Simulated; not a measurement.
# S2LaRb, r2SCAN: a self-consistent calculation at fixed positions

Program: an electronic-structure code (development build), plane waves with its own PAW datasets. The cell is a known structure type with other elements put in, at an estimated volume. It was generated, and needn't be a real material.

## Input

Lengths are in Å, energies in eV and positions fractional. Keys for the starting density, mixing and convergence are left out.

```yaml
crystal:
  lattice:
    - [4.372335, 0.0, 0.0]
    - [-2.186167, 3.786554, 0.0]
    - [0.0, -2.524366, 7.798164]
  atoms:
    - { symbol: S, position: [0.2351, 0.4702, 0.7053] }
    - { symbol: S, position: [0.7649, 0.5298, 0.2947] }
    - { symbol: La, position: [0.5, 0.0, 0.5] }
    - { symbol: Rb, position: [0.0, 0.0, 0.0] }
kpoints:
  mp_grid: { grid: [5, 5, 3], shift: [0.0, 0.0, 0.0] }
magnetization:
  spin_polarized: false
scf:
  occupations: { method: fermi_dirac }
  lower_state_search: "off"
hamiltonian:
  pseudopotentials: { kind: paw }
  xc: r2scan
basis:
  ecutwfc: 500
```

## Result

- Free energy: -11362.9702 eV per cell, -2840.7426 eV per atom (its zero depends on the PAW datasets)
- Energy extrapolated to zero smearing: -11362.9702 eV per cell
- Valence electrons: 32
- k-points at the start of the run: 24
- Spin: not polarised

Electrons near each atom are the smooth valence density's integral over a sphere (radii in Å: S 1.32, La 1.40, Rb 1.40). The spheres may overlap, only waves up to 11 Å⁻¹ are summed, and the values aren't ionic charges.

| Atom | Electrons |
|---|---|
| S 1 | 5.33 |
| S 2 | 5.33 |
| La 3 | 8.06 |
| Rb 4 | 7.47 |

Long-wave Fourier components of the smooth valence density, as its integral over the cell times exp(-iG·r), in electrons:

| h k l | d, Å | Re | Im |
|---|---|---|---|
| 0 0 1 | 7.798 | -4.38 | 0.00 |
| 0 0 2 | 3.899 | 4.60 | 0.00 |
| 0 1 -1 | 3.738 | 0.63 | 0.00 |
| 1 0 0 | 3.738 | 0.63 | 0.00 |
| 1 -1 0 | 3.738 | 0.63 | 0.00 |
| 0 1 0 | 3.603 | 3.32 | 0.00 |
| 1 0 -1 | 3.603 | 3.32 | 0.00 |
| 1 -1 1 | 3.603 | 3.32 | 0.00 |
| 0 1 -2 | 3.179 | 14.4 | 0.00 |
| 1 0 1 | 3.179 | 14.4 | 0.00 |
| 1 -1 -1 | 3.179 | 14.4 | 0.00 |
| 0 1 1 | 2.943 | 2.58 | 0.00 |
| 1 0 -2 | 2.943 | 2.58 | 0.00 |
| 1 -1 2 | 2.943 | 2.58 | 0.00 |

This state isn't known to be the ground state.
